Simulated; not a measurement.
# Au6Sb2Sr2, a composed functional: a self-consistent calculation at fixed positions

Program: an electronic-structure code (development build), plane waves with its own PAW datasets. The cell is a known structure type with other elements put in, then strained and with its atoms displaced. It was generated, and needn't be a real material.

## Input

Lengths are in Å, energies in eV and positions fractional. Keys for the starting density, mixing and convergence are left out.

```yaml
crystal:
  lattice:
    - [6.543293, 0.052532, 0.006255]
    - [0.052532, 6.655925, 0.017982]
    - [0.005516, 0.015856, 5.884485]
  atoms:
    - { symbol: Au, position: [0.018867, 0.437954, 0.572297] }
    - { symbol: Au, position: [0.999738, 0.0021, 0.465429] }
    - { symbol: Au, position: [0.49848, 0.997754, 0.444821] }
    - { symbol: Au, position: [0.475665, 0.55272, 0.471055] }
    - { symbol: Au, position: [0.249773, 0.235174, 0.871196] }
    - { symbol: Au, position: [0.743233, 0.72781, 0.187848] }
    - { symbol: Sb, position: [0.24388, 0.273286, 0.272938] }
    - { symbol: Sb, position: [0.754131, 0.768755, 0.664415] }
    - { symbol: Sr, position: [0.272883, 0.698691, 0.959663] }
    - { symbol: Sr, position: [0.675424, 0.222403, 0.049456] }
kpoints:
  mp_grid: { grid: [3, 3, 3], shift: [0.0, 0.0, 0.5] }
magnetization:
  spin_polarized: false
scf:
  occupations: { method: gaussian, width: 0.0468 }
  lower_state_search: "off"
hamiltonian:
  pseudopotentials: { kind: paw }
  xc: { exchange: r2scan, correlation: pbe }
basis:
  ecutwfc: 500
```

## Result

- Free energy: -99079.0416 eV per cell, -9907.9042 eV per atom (its zero depends on the PAW datasets)
- Energy extrapolated to zero smearing: -99079.0388 eV per cell
- Valence electrons: 164
- k-points at the start of the run: 14
- Spin: not polarised

Electrons near each atom are the smooth valence density's integral over a sphere (radii in Å: Au 1.40, Sb 1.40, Sr 1.40). The spheres may overlap, only waves up to 11 Å⁻¹ are summed, and the values aren't ionic charges.

| Atom | Electrons |
|---|---|
| Au 1 | 17.94 |
| Au 2 | 17.90 |
| Au 3 | 17.96 |
| Au 4 | 17.95 |
| Au 5 | 18.05 |
| Au 6 | 17.89 |
| Sb 7 | 13.52 |
| Sb 8 | 13.30 |
| Sr 9 | 7.97 |
| Sr 10 | 8.02 |

Long-wave Fourier components of the smooth valence density, as its integral over the cell times exp(-iG·r), in electrons:

| h k l | d, Å | Re | Im |
|---|---|---|---|
| 0 1 0 | 6.655 | -0.15 | -1.25 |
| 1 0 0 | 6.543 | -4.60 | -5.51 |
| 0 0 1 | 5.884 | -38.9 | -10.4 |
| 1 1 0 | 4.703 | -41.5 | -3.36 |
| 1 -1 0 | 4.629 | 41.4 | 16.3 |
| 0 1 1 | 4.420 | 0.11 | -15.7 |
| 0 1 -1 | 4.397 | -7.24 | -1.54 |
| 1 0 1 | 4.379 | 3.95 | 6.68 |
| 1 0 -1 | 4.371 | -11.0 | -17.8 |
| 1 1 1 | 3.683 | 0.00 | 5.00 |
| 1 1 -1 | 3.665 | -0.59 | 10.1 |
| 1 -1 -1 | 3.643 | -1.42 | -4.37 |
| 1 -1 1 | 3.634 | -5.66 | -22.8 |
| 0 2 0 | 3.328 | -7.57 | -4.62 |

This state isn't known to be the ground state.
